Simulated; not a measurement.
# Na8I4Li4, a composed functional: a self-consistent calculation at fixed positions

Program: an electronic-structure code (development build), plane waves with its own PAW datasets. The cell is a known structure type with other elements put in, then strained and with its atoms displaced. It was generated, and needn't be a real material.

## Input

Lengths are in Å, energies in eV and positions fractional. Keys for the starting density, mixing and convergence are left out.

```yaml
crystal:
  lattice:
    - [7.525517, -0.041073, -0.02121]
    - [-0.041652, 7.695729, -0.090644]
    - [-3.653689, -0.059745, 6.980842]
  atoms:
    - { symbol: Na, position: [0.447695, 0.395472, 0.233678] }
    - { symbol: Na, position: [0.550422, 0.872378, 0.267251] }
    - { symbol: Na, position: [0.544179, 0.599084, 0.714421] }
    - { symbol: Na, position: [0.458902, 0.111915, 0.740987] }
    - { symbol: Na, position: [0.004922, 0.16481, 0.18136] }
    - { symbol: Na, position: [0.001229, 0.6897, 0.371291] }
    - { symbol: Na, position: [0.003253, 0.86253, 0.840161] }
    - { symbol: Na, position: [0.986047, 0.341159, 0.641768] }
    - { symbol: I, position: [0.21116, 0.132829, 0.975406] }
    - { symbol: I, position: [0.761392, 0.653431, 0.524952] }
    - { symbol: I, position: [0.764536, 0.854001, 0.02842] }
    - { symbol: I, position: [0.22598, 0.380759, 0.469098] }
    - { symbol: Li, position: [0.281482, 0.6638, 0.038936] }
    - { symbol: Li, position: [0.726332, 0.134294, 0.446739] }
    - { symbol: Li, position: [0.721554, 0.345915, 0.947195] }
    - { symbol: Li, position: [0.29528, 0.863508, 0.566293] }
kpoints:
  mp_grid: { grid: [3, 3, 3], shift: [0.5, 0.0, 0.0] }
magnetization:
  spin_polarized: false
scf:
  occupations: { method: gaussian, width: 0.2234 }
  lower_state_search: "off"
hamiltonian:
  pseudopotentials: { kind: paw }
  xc: { exchange: r2scan, correlation: pbe }
basis:
  ecutwfc: 500
```

## Result

- Free energy: -42839.7109 eV per cell, -2677.4819 eV per atom (its zero depends on the PAW datasets)
- Energy extrapolated to zero smearing: -42839.6621 eV per cell
- Valence electrons: 152
- k-points at the start of the run: 14
- Spin: not polarised

Electrons near each atom are the smooth valence density's integral over a sphere (radii in Å: Na 1.40, I 1.40, Li 1.40). The spheres may overlap, only waves up to 11 Å⁻¹ are summed, and the values aren't ionic charges.

| Atom | Electrons |
|---|---|
| Na 1 | 8.34 |
| Na 2 | 8.43 |
| Na 3 | 8.42 |
| Na 4 | 8.31 |
| Na 5 | 8.46 |
| Na 6 | 8.47 |
| Na 7 | 8.55 |
| Na 8 | 8.39 |
| I 9 | 15.28 |
| I 10 | 15.32 |
| I 11 | 15.23 |
| I 12 | 15.28 |
| Li 13 | 2.47 |
| Li 14 | 2.48 |
| Li 15 | 2.45 |
| Li 16 | 2.50 |

Long-wave Fourier components of the smooth valence density, as its integral over the cell times exp(-iG·r), in electrons:

| h k l | d, Å | Re | Im |
|---|---|---|---|
| 0 1 0 | 7.694 | 1.16 | 3.35 |
| 0 0 1 | 6.969 | -5.23 | -0.73 |
| 1 0 0 | 6.657 | 7.69 | 0.86 |
| 1 0 -1 | 6.587 | 1.81 | -1.25 |
| 0 1 -1 | 5.226 | 38.8 | -4.09 |
| 0 1 1 | 5.106 | 39.3 | -2.89 |
| 1 -1 0 | 5.086 | 43.3 | 4.00 |
| 1 1 -1 | 5.008 | 2.56 | -3.27 |
| 1 -1 -1 | 4.999 | -1.72 | 0.09 |
| 1 1 0 | 4.984 | -35.4 | -1.39 |
| 1 0 1 | 3.976 | 0.02 | -1.79 |
| 1 0 -2 | 3.931 | 10.2 | -5.40 |
| 0 2 0 | 3.847 | -17.8 | 3.11 |
| 2 0 -1 | 3.762 | -2.91 | -2.69 |

This state isn't known to be the ground state.
